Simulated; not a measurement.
# Fe2O6Bi2, PBE +U: a self-consistent calculation at fixed positions

Program: an electronic-structure code (development build), plane waves with its own PAW datasets. The cell is a known structure type with other elements put in, at an estimated volume. It was generated, and needn't be a real material.

## Input

Lengths are in Å, energies in eV and positions fractional. Keys for the starting density, mixing and convergence are left out.

```yaml
crystal:
  lattice:
    - [0.0, 3.98300578, 3.98300578]
    - [3.98300578, 0.0, 3.98300578]
    - [3.98300578, 3.98300578, 0.0]
  atoms:
    - { symbol: Fe, position: [0.0, 0.0, 0.0], spin: 5.0 }
    - { symbol: Fe, position: [0.5, 0.5, 0.5], spin: 5.0 }
    - { symbol: O, position: [0.75, 0.25, 0.25] }
    - { symbol: O, position: [0.25, 0.75, 0.75] }
    - { symbol: O, position: [0.25, 0.75, 0.25] }
    - { symbol: O, position: [0.75, 0.25, 0.75] }
    - { symbol: O, position: [0.25, 0.25, 0.75] }
    - { symbol: O, position: [0.75, 0.75, 0.25] }
    - { symbol: Bi, position: [0.25, 0.25, 0.25] }
    - { symbol: Bi, position: [0.75, 0.75, 0.75] }
kpoints:
  mp_grid: { grid: [4, 4, 4], shift: [0.0, 0.0, 0.0] }
magnetization:
  spin_polarized: true
scf:
  occupations: { method: gaussian, width: 0.0163 }
hamiltonian:
  pseudopotentials: { kind: paw }
  xc: pbe
  hubbard:
    projectors: all-electron-ortho-atomic
    sites: [{ species: Fe, l: d, u_eff: 4.0 }]
basis:
  ecutwfc: 420
```

## Result

- Free energy: -37150.5543 eV per cell, -3715.0554 eV per atom (its zero depends on the PAW datasets)
- Energy extrapolated to zero smearing: -37150.5543 eV per cell
- Valence electrons: 98
- k-points at the start of the run: 36 (the crystal's symmetry wasn't imposed)
- Spin: collinear
- Total spin moment of the cell: about 0.0 μB

Electrons near each atom are the smooth valence density's integral over a sphere (radii in Å: Fe 1.40, O 0.95, Bi 1.40). The spheres may overlap, only waves up to 11 Å⁻¹ are summed, and the values aren't ionic charges. The spin moments are the program's own, from other spheres that don't overlap.

| Atom | Electrons | Spin moment, μB |
|---|---|---|
| Fe 1 | 15.99 | -3.83 |
| Fe 2 | 15.99 | 3.83 |
| O 3 | 5.64 | 0.00 |
| O 4 | 5.64 | 0.00 |
| O 5 | 5.64 | 0.00 |
| O 6 | 5.64 | 0.00 |
| O 7 | 5.64 | 0.00 |
| O 8 | 5.64 | 0.00 |
| Bi 9 | 12.32 | 0.00 |
| Bi 10 | 12.32 | 0.00 |

Long-wave Fourier components of the smooth valence density, as its integral over the cell times exp(-iG·r), in electrons:

| h k l | d, Å | Re | Im |
|---|---|---|---|
| 0 1 1 | 3.983 | 16.0 | 0.00 |
| 1 0 1 | 3.983 | 16.0 | 0.00 |
| 1 1 0 | 3.983 | 16.0 | 0.00 |
| 0 1 -1 | 2.816 | 27.4 | 0.00 |
| 1 0 -1 | 2.816 | 27.4 | 0.00 |
| 1 1 2 | 2.816 | 27.4 | 0.00 |
| 1 2 1 | 2.816 | 27.4 | 0.00 |
| 1 -1 0 | 2.816 | 27.4 | 0.00 |
| 2 1 1 | 2.816 | 27.4 | 0.00 |
| 0 0 2 | 2.300 | -14.0 | 0.00 |
| 0 2 0 | 2.300 | -14.0 | 0.00 |
| 2 0 0 | 2.300 | -14.0 | 0.00 |
| 2 2 2 | 2.300 | -14.0 | 0.00 |
| 0 2 2 | 1.992 | 43.4 | 0.00 |

This state isn't known to be the ground state.
